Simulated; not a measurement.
# O6Mn2In2, PBE +U: a self-consistent calculation at fixed positions

Program: an electronic-structure code (development build), plane waves with its own PAW datasets. The cell is a known structure type with other elements put in, at an estimated volume. It was generated, and needn't be a real material.

## Input

Lengths are in Å, energies in eV and positions fractional. Keys for the starting density, mixing and convergence are left out.

```yaml
crystal:
  lattice:
    - [1.59855, 2.768766, 0.0]
    - [-1.59855, 2.768766, 0.0]
    - [0.0, 0.0, 11.628363]
  atoms:
    - { symbol: O, position: [0.3333, 0.3334, 0.0861] }
    - { symbol: O, position: [0.6666, 0.6667, 0.5861] }
    - { symbol: O, position: [0.3333, 0.3334, 0.4139] }
    - { symbol: O, position: [0.6667, 0.6667, 0.9139] }
    - { symbol: O, position: [0.0, 0.0, 0.25] }
    - { symbol: O, position: [0.0, 0.0, 0.75] }
    - { symbol: Mn, position: [0.3333, 0.3334, 0.25] }
    - { symbol: Mn, position: [0.6666, 0.6667, 0.75] }
    - { symbol: In, position: [0.0, 0.0, 0.0] }
    - { symbol: In, position: [0.0, 0.0, 0.5] }
kpoints:
  mp_grid: { grid: [6, 6, 2], shift: [0.0, 0.0, 0.5] }
magnetization:
  spin_polarized: true
scf:
  occupations: { method: fermi_dirac }
hamiltonian:
  pseudopotentials: { kind: paw }
  xc: pbe
  hubbard:
    projectors: all-electron-ortho-atomic
    sites:
      - { species: Mn, l: d, u_eff: 4.11 }
      - { species: O, l: p, u_eff: 0.0 }
    v: [{ species: [Mn, O], l: [d, p], v: 1.13, r_cut: 2.215 }]
basis:
  ecutwfc: 420
```

## Result

- Free energy: -22394.6544 eV per cell, -2239.4654 eV per atom (its zero depends on the PAW datasets)
- Energy extrapolated to zero smearing: -22394.6459 eV per cell
- Valence electrons: 92
- k-points at the start of the run: 36
- Spin: collinear
- Total spin moment of the cell: about 8.0 μB

Electrons near each atom are the smooth valence density's integral over a sphere (radii in Å: O 0.95, Mn 1.40, In 1.40). The spheres may overlap, only waves up to 11 Å⁻¹ are summed, and the values aren't ionic charges. The spin moments are the program's own, from other spheres that don't overlap.

| Atom | Electrons | Spin moment, μB |
|---|---|---|
| O 1 | 5.82 | -0.01 |
| O 2 | 5.82 | -0.01 |
| O 3 | 5.82 | -0.01 |
| O 4 | 5.82 | -0.01 |
| O 5 | 5.87 | 0.11 |
| O 6 | 5.87 | 0.11 |
| Mn 7 | 15.80 | 3.16 |
| Mn 8 | 15.80 | 3.16 |
| In 9 | 11.99 | 0.01 |
| In 10 | 11.99 | 0.01 |

Long-wave Fourier components of the smooth valence density, as its integral over the cell times exp(-iG·r), in electrons:

| h k l | d, Å | Re | Im |
|---|---|---|---|
| 0 0 2 | 5.814 | -5.46 | 0.00 |
| 0 0 4 | 2.907 | 33.8 | 0.00 |
| 0 1 0 | 2.769 | 4.39 | 0.01 |
| 1 0 0 | 2.769 | 4.39 | 0.00 |
| 1 1 0 | 2.769 | 4.40 | 0.00 |
| 0 1 1 | 2.693 | -24.1 | 0.01 |
| 0 1 -1 | 2.693 | 24.1 | -0.01 |
| 1 0 1 | 2.693 | -24.1 | -0.01 |
| 1 0 -1 | 2.693 | 24.1 | 0.01 |
| 1 1 1 | 2.693 | 24.1 | 0.00 |
| 1 1 -1 | 2.693 | -24.1 | 0.00 |
| 0 1 2 | 2.500 | 10.2 | 0.00 |
| 0 1 -2 | 2.500 | 10.2 | 0.00 |
| 1 0 2 | 2.500 | 10.2 | 0.00 |

This state isn't known to be the ground state.
